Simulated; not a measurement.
# F12K4Ir2, PBE: a self-consistent calculation at fixed positions

Program: an electronic-structure code (development build), plane waves with its own PAW datasets. The cell is a slab in vacuum. It was generated, and needn't be a real material.

## Input

Lengths are in Å, energies in eV and positions fractional. Keys for the starting density, mixing and convergence are left out.

```yaml
crystal:
  lattice:
    - [6.021961, 0.0, 0.0]
    - [-2.858027, -5.033208, 0.0]
    - [0.0, 0.0, 22.96179108]
  atoms:
    - { symbol: F, position: [0.8569, 0.164277, 0.45267483] }
    - { symbol: F, position: [0.898003, 0.19427, 0.65614618] }
    - { symbol: F, position: [0.338961, 0.158764, 0.44509333] }
    - { symbol: F, position: [0.356914, 0.189333, 0.65568583] }
    - { symbol: F, position: [0.859271, 0.707475, 0.45149911] }
    - { symbol: F, position: [0.902028, 0.72592, 0.65832856] }
    - { symbol: F, position: [0.17636, 0.855584, 0.35452122] }
    - { symbol: F, position: [0.19098, 0.851729, 0.56460275] }
    - { symbol: F, position: [0.137842, 0.294579, 0.35249929] }
    - { symbol: F, position: [0.167545, 0.361606, 0.55719985] }
    - { symbol: F, position: [0.679371, 0.839745, 0.35343528] }
    - { symbol: F, position: [0.697408, 0.856501, 0.56517962] }
    - { symbol: K, position: [0.667887, 0.353724, 0.33803637] }
    - { symbol: K, position: [0.710565, 0.352299, 0.54946553] }
    - { symbol: K, position: [0.340632, 0.679671, 0.46474334] }
    - { symbol: K, position: [0.375289, 0.700728, 0.66196363] }
    - { symbol: Ir, position: [0.004597, 0.027065, 0.40725745] }
    - { symbol: Ir, position: [0.062251, 0.041649, 0.6111796] }
kpoints:
  mp_grid: { grid: [4, 4, 1], shift: [0.0, 0.5, 0.0] }
magnetization:
  spin_polarized: false
scf:
  occupations: { method: fermi_dirac }
hamiltonian:
  pseudopotentials: { kind: paw }
  xc: pbe
basis:
  ecutwfc: 420
efield:
  axis: 3
  dipole_correction: true
```

## Result

- Free energy: -39726.1750 eV per cell, -2207.0097 eV per atom (its zero depends on the PAW datasets)
- Energy extrapolated to zero smearing: -39725.9277 eV per cell
- Valence electrons: 154
- k-points at the start of the run: 8
- Spin: not polarised

Electrons near each atom are the smooth valence density's integral over a sphere (radii in Å: F 0.96, K 1.40, Ir 1.40). The spheres may overlap, only waves up to 11 Å⁻¹ are summed, and the values aren't ionic charges.

| Atom | Electrons |
|---|---|
| F 1 | 6.80 |
| F 2 | 6.71 |
| F 3 | 6.69 |
| F 4 | 6.75 |
| F 5 | 6.73 |
| F 6 | 6.70 |
| F 7 | 6.64 |
| F 8 | 6.71 |
| F 9 | 6.75 |
| F 10 | 6.68 |
| F 11 | 6.64 |
| F 12 | 6.65 |
| K 13 | 7.78 |
| K 14 | 7.80 |
| K 15 | 7.81 |
| K 16 | 7.80 |
| Ir 17 | 16.72 |
| Ir 18 | 16.47 |

Long-wave Fourier components of the smooth valence density, as the integral over the cell of the density times exp(-iG·r), in electrons:

| h k l | d, Å | Re | Im |
|---|---|---|---|
| 0 0 1 | 22.962 | -117 | 4.58 |
| 0 0 2 | 11.481 | 34.0 | -3.89 |
| 0 0 3 | 7.654 | 34.6 | -1.77 |
| 0 0 4 | 5.740 | -49.8 | 7.03 |
| 1 0 0 | 5.237 | 31.5 | -6.90 |
| 1 0 1 | 5.106 | -19.1 | 6.99 |
| 1 0 -1 | 5.106 | -31.0 | 3.70 |
| 1 -1 0 | 5.098 | 27.9 | 1.24 |
| 0 1 0 | 5.033 | 31.1 | -4.50 |
| 1 -1 1 | 4.977 | -22.5 | -1.86 |
| 1 -1 -1 | 4.977 | -20.4 | -1.72 |
| 0 1 1 | 4.917 | -26.2 | 3.90 |
| 0 1 -1 | 4.917 | -22.6 | 2.54 |
| 1 0 2 | 4.764 | 2.40 | -2.16 |

This state isn't known to be the ground state.
